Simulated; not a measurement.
# NiRh2S4, r2SCAN: a self-consistent calculation at fixed positions

Program: an electronic-structure code (development build), plane waves with its own PAW datasets. The cell is a known structure type with other elements put in, then strained and with its atoms displaced. It was generated, and needn't be a real material.

## Input

Lengths are in Å, energies in eV and positions fractional. Keys for the starting density, mixing and convergence are left out.

```yaml
crystal:
  lattice:
    - [-0.000128, 3.595664, -0.012583]
    - [6.107731, -0.00022, 0.005272]
    - [-2.852438, 1.816616, -5.311977]
  atoms:
    - { symbol: Ni, position: [0.036015, 0.997125, 0.975321] }
    - { symbol: Rh, position: [0.254286, 0.698003, 0.467101] }
    - { symbol: Rh, position: [0.755115, 0.297044, 0.538174] }
    - { symbol: S, position: [0.366901, 0.980813, 0.282147] }
    - { symbol: S, position: [0.595297, 0.033498, 0.750619] }
    - { symbol: S, position: [0.889853, 0.452805, 0.236846] }
    - { symbol: S, position: [0.112968, 0.550357, 0.749841] }
kpoints:
  mp_grid: { grid: [5, 4, 4], shift: [0.0, 0.5, 0.5] }
magnetization:
  spin_polarized: false
scf:
  occupations: { method: gaussian, width: 0.2831 }
  lower_state_search: "off"
hamiltonian:
  pseudopotentials: { kind: paw }
  xc: r2scan
basis:
  ecutwfc: 500
```

## Result

- Free energy: -22301.9261 eV per cell, -3185.9894 eV per atom (its zero depends on the PAW datasets)
- Energy extrapolated to zero smearing: -22301.8434 eV per cell
- Valence electrons: 76
- k-points at the start of the run: 40
- Spin: not polarised

Electrons near each atom are the smooth valence density's integral over a sphere (radii in Å: Ni 1.38, Rh 1.40, S 1.32). The spheres may overlap, only waves up to 11 Å⁻¹ are summed, and the values aren't ionic charges.

| Atom | Electrons |
|---|---|
| Ni 1 | 17.67 |
| Rh 2 | 16.46 |
| Rh 3 | 16.42 |
| S 4 | 5.29 |
| S 5 | 5.38 |
| S 6 | 5.44 |
| S 7 | 5.58 |

Long-wave Fourier components of the smooth valence density, as its integral over the cell times exp(-iG·r), in electrons:

| h k l | d, Å | Re | Im |
|---|---|---|---|
| 0 1 0 | 5.377 | 7.68 | -0.16 |
| 0 0 1 | 5.303 | -12.6 | 3.08 |
| 0 1 -1 | 5.207 | 18.5 | -2.37 |
| 1 0 1 | 3.413 | 9.58 | -0.70 |
| 1 0 0 | 3.398 | 14.1 | -3.86 |
| 0 1 1 | 3.110 | 23.3 | 2.26 |
| 1 -1 1 | 3.098 | 30.8 | -2.84 |
| 1 1 0 | 3.098 | 28.0 | -3.37 |
| 0 2 -1 | 3.052 | 28.4 | -0.55 |
| 0 1 -2 | 3.011 | 16.1 | -5.06 |
| 1 1 1 | 2.704 | -10.4 | -0.19 |
| 1 -1 0 | 2.690 | -13.2 | -2.86 |
| 0 2 0 | 2.688 | 4.47 | -0.46 |
| 1 -1 2 | 2.660 | 1.25 | 2.51 |

This state isn't known to be the ground state.
